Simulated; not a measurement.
# PrO3Ba, PBE +U with spin-orbit coupling: a self-consistent calculation at fixed positions

Program: an electronic-structure code (development build), plane waves with its own PAW datasets. The cell is a known structure type with other elements put in, at an estimated volume, with no exact symmetry. It was generated, and needn't be a real material.

## Input

Lengths are in Å, energies in eV and positions fractional. Keys for the starting density, mixing and convergence are left out.

```yaml
crystal:
  lattice:
    - [4.42408103, 0.0, 0.0]
    - [0.0, 4.42408103, 0.0]
    - [0.0, 0.0, 4.42408103]
  atoms:
    - { symbol: Pr, position: [0.995956506, 0.999019831, 0.990192657] }
    - { symbol: O, position: [0.504059123, 0.000888225, 0.994370515] }
    - { symbol: O, position: [0.989256128, 0.504006553, 0.995803079] }
    - { symbol: O, position: [0.002603781, 0.997557556, 0.500457519] }
    - { symbol: Ba, position: [0.492569347, 0.486390691, 0.513113549] }
kpoints:
  mp_grid: { grid: [4, 4, 4], shift: [0.0, 0.0, 0.0] }
magnetization:
  noncollinear: true
  spin_orbit: true
scf:
  occupations: { method: fermi_dirac }
hamiltonian:
  pseudopotentials: { kind: paw_fr }
  xc: pbe
  hubbard:
    projectors: all-electron-ortho-atomic
    sites: [{ species: Pr, l: f, u: 7.1, j: 0.38 }]
    double_counting: amf
basis:
  ecutwfc: 420
```

## Result

- Free energy: -14607.4295 eV per cell, -2921.4859 eV per atom (its zero depends on the PAW datasets)
- Energy extrapolated to zero smearing: -14607.4028 eV per cell
- Valence electrons: 41
- k-points at the start of the run: 36
- Spin: spinor wavefunctions, with every site's spin moment under 0.01 μB

Electrons near each atom are the smooth valence density's integral over a sphere (radii in Å: Pr 1.40, O 0.95, Ba 1.40). The spheres may overlap, only waves up to 11 Å⁻¹ are summed, and the values aren't ionic charges.

| Atom | Electrons |
|---|---|
| Pr 1 | 10.87 |
| O 2 | 5.63 |
| O 3 | 5.64 |
| O 4 | 5.63 |
| Ba 5 | 7.30 |

Eigenvalues of the Hubbard occupation matrices (spin and orbital together):

- Pr 1 4f: 0.01 0.01 0.03 0.03 0.03 0.03 0.04 0.04 0.07 0.07 0.08 0.08 0.92 0.92

Long-wave Fourier components of the smooth valence density, as the integral over the cell of the density times exp(-iG·r), in electrons:

| h k l | d, Å | Re | Im |
|---|---|---|---|
| 0 0 1 | 4.424 | 8.15 | 1.35 |
| 0 1 0 | 4.424 | 8.13 | -0.25 |
| 1 0 0 | 4.424 | 8.14 | 0.36 |
| 0 1 1 | 3.128 | 4.97 | 0.49 |
| 0 1 -1 | 3.128 | 4.93 | 0.25 |
| 1 0 1 | 3.128 | 4.97 | 0.87 |
| 1 0 -1 | 3.128 | 4.98 | 0.80 |
| 1 1 0 | 3.128 | 4.95 | 0.61 |
| 1 -1 0 | 3.128 | 5.01 | -0.52 |
| 1 1 1 | 2.554 | -10.1 | 0.01 |
| 1 1 -1 | 2.554 | -9.99 | -0.45 |
| 1 -1 1 | 2.554 | -10.0 | 0.24 |
| 1 -1 -1 | 2.554 | -10.0 | -0.22 |
| 0 0 2 | 2.212 | 15.0 | 0.55 |

A later search on this cell and these settings reached a state 247 meV per atom lower, so the state above isn't the ground state. An open f shell has many self-consistent states, and a run often ends in a higher one.
